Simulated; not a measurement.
# ReB6TiSr2, a composed functional +U: a self-consistent calculation at fixed positions

Program: an electronic-structure code (development build), plane waves with its own PAW datasets. The cell is a known structure type with other elements put in, at an estimated volume. It was generated, and needn't be a real material.

## Input

Lengths are in Å, energies in eV and positions fractional. Keys for the starting density, mixing and convergence are left out.

```yaml
crystal:
  lattice:
    - [0.0, 5.466511, 0.0]
    - [5.466511, 0.0, 0.0]
    - [2.733256, 2.733256, -3.887435]
  atoms:
    - { symbol: Re, position: [0.0, 0.0, 0.0] }
    - { symbol: B, position: [0.2466, 0.2466, 0.0] }
    - { symbol: B, position: [0.2466, 0.7534, 0.0] }
    - { symbol: B, position: [0.7534, 0.7534, 0.0] }
    - { symbol: B, position: [0.7534, 0.2466, 0.0] }
    - { symbol: Ti, position: [0.5, 0.5, 0.0] }
    - { symbol: B, position: [0.2471, 0.2471, 0.5058] }
    - { symbol: B, position: [0.7529, 0.7529, 0.4942] }
    - { symbol: Sr, position: [0.75, 0.25, 0.5] }
    - { symbol: Sr, position: [0.25, 0.75, 0.5] }
kpoints:
  mp_grid: { grid: [4, 4, 5], shift: [0.0, 0.0, 0.0] }
magnetization:
  spin_polarized: false
scf:
  occupations: { method: fermi_dirac }
  lower_state_search: "off"
hamiltonian:
  pseudopotentials: { kind: paw }
  xc: { exchange: slater, correlation: vwn5 }
  hubbard:
    projectors: all-electron-ortho-atomic
    sites:
      - { species: Re, l: d, u_eff: 1.42 }
      - { species: Ti, l: d, u_eff: 2.44 }
basis:
  ecutwfc: 420
```

## Result

- Free energy: -20834.7914 eV per cell, -2083.4791 eV per atom (its zero depends on the PAW datasets)
- Energy extrapolated to zero smearing: -20834.7775 eV per cell
- Valence electrons: 65
- k-points at the start of the run: 27
- Spin: not polarised

Electrons near each atom are the smooth valence density's integral over a sphere (radii in Å: Re 1.40, B 1.15, Ti 1.40, Sr 1.40). The spheres may overlap, only waves up to 11 Å⁻¹ are summed, and the values aren't ionic charges.

| Atom | Electrons |
|---|---|
| Re 1 | 15.39 |
| B 2 | 3.11 |
| B 3 | 3.11 |
| B 4 | 3.11 |
| B 5 | 3.11 |
| Ti 6 | 12.66 |
| B 7 | 3.09 |
| B 8 | 3.09 |
| Sr 9 | 8.42 |
| Sr 10 | 8.42 |

Eigenvalues of the Hubbard occupation matrices (for one spin):

- Re 1 5d: 0.57 0.57 0.58 0.70 0.70
- Ti 6 3d: 0.23 0.23 0.23 0.52 0.52

Long-wave Fourier components of the smooth valence density, as its integral over the cell times exp(-iG·r), in electrons:

| h k l | d, Å | Re | Im |
|---|---|---|---|
| 0 1 0 | 4.472 | 2.01 | 0.00 |
| 0 1 1 | 4.472 | 2.01 | 0.00 |
| 1 0 0 | 4.472 | 2.01 | 0.00 |
| 1 0 1 | 4.472 | 2.01 | 0.00 |
| 0 0 1 | 3.887 | 10.8 | 0.00 |
| 1 -1 0 | 3.865 | 10.8 | 0.00 |
| 1 1 1 | 3.865 | 10.8 | 0.00 |
| 1 1 2 | 2.741 | 20.4 | 0.00 |
| 1 1 0 | 2.741 | 20.4 | 0.00 |
| 1 -1 1 | 2.741 | 20.4 | 0.00 |
| 1 -1 -1 | 2.741 | 20.4 | 0.00 |
| 0 2 1 | 2.733 | 20.3 | 0.00 |
| 2 0 1 | 2.733 | 20.3 | 0.00 |
| 0 1 2 | 2.342 | 0.15 | 0.00 |

This state isn't known to be the ground state.
